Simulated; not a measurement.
# Zr10As6, r2SCAN: a self-consistent calculation at fixed positions

Program: an electronic-structure code (development build), plane waves with its own PAW datasets. The cell is a known structure type with other elements put in, at an estimated volume. It was generated, and needn't be a real material.

## Input

Lengths are in Å, energies in eV and positions fractional. Keys for the starting density, mixing and convergence are left out.

```yaml
crystal:
  lattice:
    - [7.841235, 0.0, 0.0]
    - [-3.920618, 6.79071, 0.0]
    - [0.0, 0.0, 5.918372]
  atoms:
    - { symbol: Zr, position: [0.3333, 0.6667, 0.0] }
    - { symbol: Zr, position: [0.6666, 0.3333, 0.5] }
    - { symbol: Zr, position: [0.6667, 0.3333, 0.0] }
    - { symbol: Zr, position: [0.3334, 0.6667, 0.5] }
    - { symbol: Zr, position: [0.24, 0.0, 0.25] }
    - { symbol: Zr, position: [0.24, 0.24, 0.75] }
    - { symbol: Zr, position: [0.0, 0.24, 0.25] }
    - { symbol: Zr, position: [0.76, 0.0, 0.75] }
    - { symbol: Zr, position: [0.76, 0.76, 0.25] }
    - { symbol: Zr, position: [0.0, 0.76, 0.75] }
    - { symbol: As, position: [0.58, 0.0, 0.25] }
    - { symbol: As, position: [0.58, 0.58, 0.75] }
    - { symbol: As, position: [0.0, 0.58, 0.25] }
    - { symbol: As, position: [0.42, 0.0, 0.75] }
    - { symbol: As, position: [0.42, 0.42, 0.25] }
    - { symbol: As, position: [0.0, 0.42, 0.75] }
kpoints:
  mp_grid: { grid: [3, 3, 3], shift: [0.0, 0.0, 0.5] }
magnetization:
  spin_polarized: false
scf:
  occupations: { method: fermi_dirac }
  lower_state_search: "off"
hamiltonian:
  pseudopotentials: { kind: paw }
  xc: r2scan
basis:
  ecutwfc: 500
```

## Result

- Free energy: -71152.8885 eV per cell, -4447.0555 eV per atom (its zero depends on the PAW datasets)
- Energy extrapolated to zero smearing: -71152.6744 eV per cell
- Valence electrons: 210
- k-points at the start of the run: 10
- Spin: not polarised

Electrons near each atom are the smooth valence density's integral over a sphere (radii in Å: Zr 1.40, As 1.40). The spheres may overlap, only waves up to 11 Å⁻¹ are summed, and the values aren't ionic charges.

| Atom | Electrons |
|---|---|
| Zr 1 | 10.24 |
| Zr 2 | 10.24 |
| Zr 3 | 10.24 |
| Zr 4 | 10.24 |
| Zr 5 | 9.99 |
| Zr 6 | 9.99 |
| Zr 7 | 9.99 |
| Zr 8 | 9.99 |
| Zr 9 | 9.99 |
| Zr 10 | 9.99 |
| As 11 | 14.41 |
| As 12 | 14.41 |
| As 13 | 14.41 |
| As 14 | 14.41 |
| As 15 | 14.41 |
| As 16 | 14.41 |

Long-wave Fourier components of the smooth valence density, as its integral over the cell times exp(-iG·r), in electrons:

| h k l | d, Å | Re | Im |
|---|---|---|---|
| 0 1 0 | 6.791 | -18.0 | 0.00 |
| 1 0 0 | 6.791 | -18.1 | 0.00 |
| 1 -1 0 | 6.791 | -18.1 | 0.00 |
| 1 -2 0 | 3.921 | -10.7 | 0.00 |
| 1 1 0 | 3.921 | -10.7 | 0.00 |
| 2 -1 0 | 3.921 | -10.7 | 0.00 |
| 0 2 0 | 3.395 | 18.2 | 0.00 |
| 2 0 0 | 3.395 | 18.2 | 0.00 |
| 2 -2 0 | 3.395 | 18.2 | 0.00 |
| 1 1 1 | 3.268 | 14.2 | 0.00 |
| 1 1 -1 | 3.268 | -14.2 | 0.00 |
| 1 -2 1 | 3.268 | 14.2 | 0.00 |
| 1 -2 -1 | 3.268 | -14.2 | 0.00 |
| 2 -1 1 | 3.268 | -14.2 | 0.00 |

This state isn't known to be the ground state.
